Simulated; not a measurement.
# Be8O8, r2SCAN: a self-consistent calculation at fixed positions

Program: an electronic-structure code (development build), plane waves with its own PAW datasets. The cell is a slab in vacuum. It was generated, and needn't be a real material.

## Input

Lengths are in Å, energies in eV and positions fractional. Keys for the starting density, mixing and convergence are left out.

```yaml
crystal:
  lattice:
    - [2.741983, 0.0, 0.0]
    - [1.474055, -4.996717, 0.0]
    - [0.0, 0.0, 24.38882375]
  atoms:
    - { symbol: Be, position: [0.628108, 0.161372, 0.4006839] }
    - { symbol: Be, position: [0.053658, 0.407241, 0.47486784] }
    - { symbol: Be, position: [0.410646, 0.60785, 0.56538658] }
    - { symbol: Be, position: [0.885927, 0.817694, 0.65147971] }
    - { symbol: Be, position: [0.850259, 0.635299, 0.38315789] }
    - { symbol: Be, position: [0.263823, 0.874756, 0.47078287] }
    - { symbol: Be, position: [0.706701, 0.0822, 0.55118467] }
    - { symbol: Be, position: [0.081113, 0.2745, 0.63435366] }
    - { symbol: O, position: [0.411558, 0.490792, 0.36390401] }
    - { symbol: O, position: [0.854222, 0.708817, 0.45014613] }
    - { symbol: O, position: [0.264502, 0.904368, 0.53241176] }
    - { symbol: O, position: [0.677368, 0.111543, 0.61969393] }
    - { symbol: O, position: [0.720464, 0.943171, 0.34852029] }
    - { symbol: O, position: [0.147425, 0.165403, 0.43710071] }
    - { symbol: O, position: [0.55549, 0.358623, 0.517577] }
    - { symbol: O, position: [0.900943, 0.601838, 0.60705136] }
kpoints:
  mp_grid: { grid: [7, 4, 1], shift: [0.0, 0.5, 0.0] }
magnetization:
  spin_polarized: false
scf:
  occupations: { method: gaussian, width: 0.0202 }
  lower_state_search: "off"
hamiltonian:
  pseudopotentials: { kind: paw }
  xc: r2scan
efield:
  axis: 3
  dipole_correction: true
basis:
  ecutwfc: 500
```

## Result

- Free energy: -5310.1001 eV per cell, -331.8813 eV per atom (its zero depends on the PAW datasets)
- Energy extrapolated to zero smearing: -5310.0996 eV per cell
- Valence electrons: 64
- k-points at the start of the run: 14
- Spin: not polarised

Electrons near each atom are the smooth valence density's integral over a sphere (radii in Å: Be 1.31, O 0.95). The spheres may overlap, only waves up to 11 Å⁻¹ are summed, and the values aren't ionic charges.

| Atom | Electrons |
|---|---|
| Be 1 | 3.88 |
| Be 2 | 4.49 |
| Be 3 | 3.76 |
| Be 4 | 3.07 |
| Be 5 | 4.17 |
| Be 6 | 4.70 |
| Be 7 | 4.24 |
| Be 8 | 3.25 |
| O 9 | 5.72 |
| O 10 | 5.95 |
| O 11 | 5.98 |
| O 12 | 5.94 |
| O 13 | 5.43 |
| O 14 | 6.02 |
| O 15 | 5.92 |
| O 16 | 5.92 |

Long-wave Fourier components of the smooth valence density, as its integral over the cell times exp(-iG·r), in electrons:

| h k l | d, Å | Re | Im |
|---|---|---|---|
| 0 0 1 | 24.389 | -52.3 | -2.61 |
| 0 0 2 | 12.194 | 25.0 | 2.73 |
| 0 0 3 | 8.130 | 0.74 | -0.17 |
| 0 0 4 | 6.097 | -12.0 | -2.47 |
| 0 1 0 | 4.997 | 1.91 | 1.08 |
| 0 1 1 | 4.895 | -0.12 | 0.01 |
| 0 1 -1 | 4.895 | -2.33 | -0.91 |
| 0 0 5 | 4.878 | 7.86 | 1.94 |
| 0 1 2 | 4.624 | -1.10 | -1.58 |
| 0 1 -2 | 4.624 | 1.10 | 0.14 |
| 0 1 3 | 4.257 | 0.03 | 2.07 |
| 0 1 -3 | 4.257 | 0.46 | 0.27 |
| 0 0 6 | 4.065 | 2.58 | 2.17 |
| 0 1 4 | 3.865 | 2.67 | -0.80 |

This state isn't known to be the ground state.
